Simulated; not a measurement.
# Mo6Br6, r2SCAN: a self-consistent calculation at fixed positions

Program: an electronic-structure code (development build), plane waves with its own PAW datasets. The cell is a slab in vacuum. It was generated, and needn't be a real material.

## Input

Lengths are in Å, energies in eV and positions fractional. Keys for the starting density, mixing and convergence are left out.

```yaml
crystal:
  lattice:
    - [3.945662, 0.0, 0.0]
    - [-0.178414, 5.607219, 0.0]
    - [0.0, 0.0, 20.66031]
  atoms:
    - { symbol: Mo, position: [0.295393, 0.729307, 0.05827] }
    - { symbol: Mo, position: [0.755752, 0.271766, 0.167215] }
    - { symbol: Mo, position: [0.277033, 0.745379, 0.227016] }
    - { symbol: Mo, position: [0.747349, 0.177035, 0.330889] }
    - { symbol: Mo, position: [0.293797, 0.725463, 0.439681] }
    - { symbol: Mo, position: [0.767371, 0.279555, 0.542423] }
    - { symbol: Br, position: [0.250635, 0.213634, 0.05941] }
    - { symbol: Br, position: [0.770958, 0.795588, 0.151277] }
    - { symbol: Br, position: [0.268126, 0.208611, 0.2482] }
    - { symbol: Br, position: [0.815329, 0.747095, 0.342225] }
    - { symbol: Br, position: [0.263252, 0.259918, 0.4422] }
    - { symbol: Br, position: [0.819267, 0.76021, 0.533832] }
kpoints:
  mp_grid: { grid: [5, 3, 1], shift: [0.0, 0.0, 0.0] }
magnetization:
  spin_polarized: false
scf:
  occupations: { method: fermi_dirac }
  lower_state_search: "off"
hamiltonian:
  pseudopotentials: { kind: paw }
  xc: r2scan
basis:
  ecutwfc: 500
```

## Result

- Free energy: -46542.3048 eV per cell, -3878.5254 eV per atom (its zero depends on the PAW datasets)
- Energy extrapolated to zero smearing: -46541.8797 eV per cell
- Valence electrons: 126
- k-points at the start of the run: 8
- Spin: not polarised

Electrons near each atom are the smooth valence density's integral over a sphere (radii in Å: Mo 1.40, Br 1.40). The spheres may overlap, only waves up to 11 Å⁻¹ are summed, and the values aren't ionic charges.

| Atom | Electrons |
|---|---|
| Mo 1 | 12.25 |
| Mo 2 | 12.40 |
| Mo 3 | 12.50 |
| Mo 4 | 12.52 |
| Mo 5 | 12.34 |
| Mo 6 | 12.21 |
| Br 7 | 6.09 |
| Br 8 | 6.37 |
| Br 9 | 6.41 |
| Br 10 | 6.25 |
| Br 11 | 6.16 |
| Br 12 | 6.13 |

Long-wave Fourier components of the smooth valence density, as its integral over the cell times exp(-iG·r), in electrons:

| h k l | d, Å | Re | Im |
|---|---|---|---|
| 0 0 1 | 20.660 | -17.5 | -65.7 |
| 0 0 2 | 10.330 | 8.85 | -13.5 |
| 0 0 3 | 6.887 | -18.3 | -5.24 |
| 0 1 0 | 5.607 | 1.87 | 1.36 |
| 0 1 1 | 5.412 | 3.32 | 1.89 |
| 0 1 -1 | 5.412 | -1.22 | 11.6 |
| 0 0 4 | 5.165 | 8.19 | -8.16 |
| 0 1 2 | 4.928 | -7.90 | 9.09 |
| 0 1 -2 | 4.928 | -4.79 | 1.47 |
| 0 1 3 | 4.348 | 19.1 | 2.50 |
| 0 1 -3 | 4.348 | -5.85 | -0.54 |
| 0 0 5 | 4.132 | 1.40 | -0.49 |
| 1 0 0 | 3.944 | -2.63 | 0.11 |
| 1 0 1 | 3.874 | -6.15 | -10.8 |

This state isn't known to be the ground state.
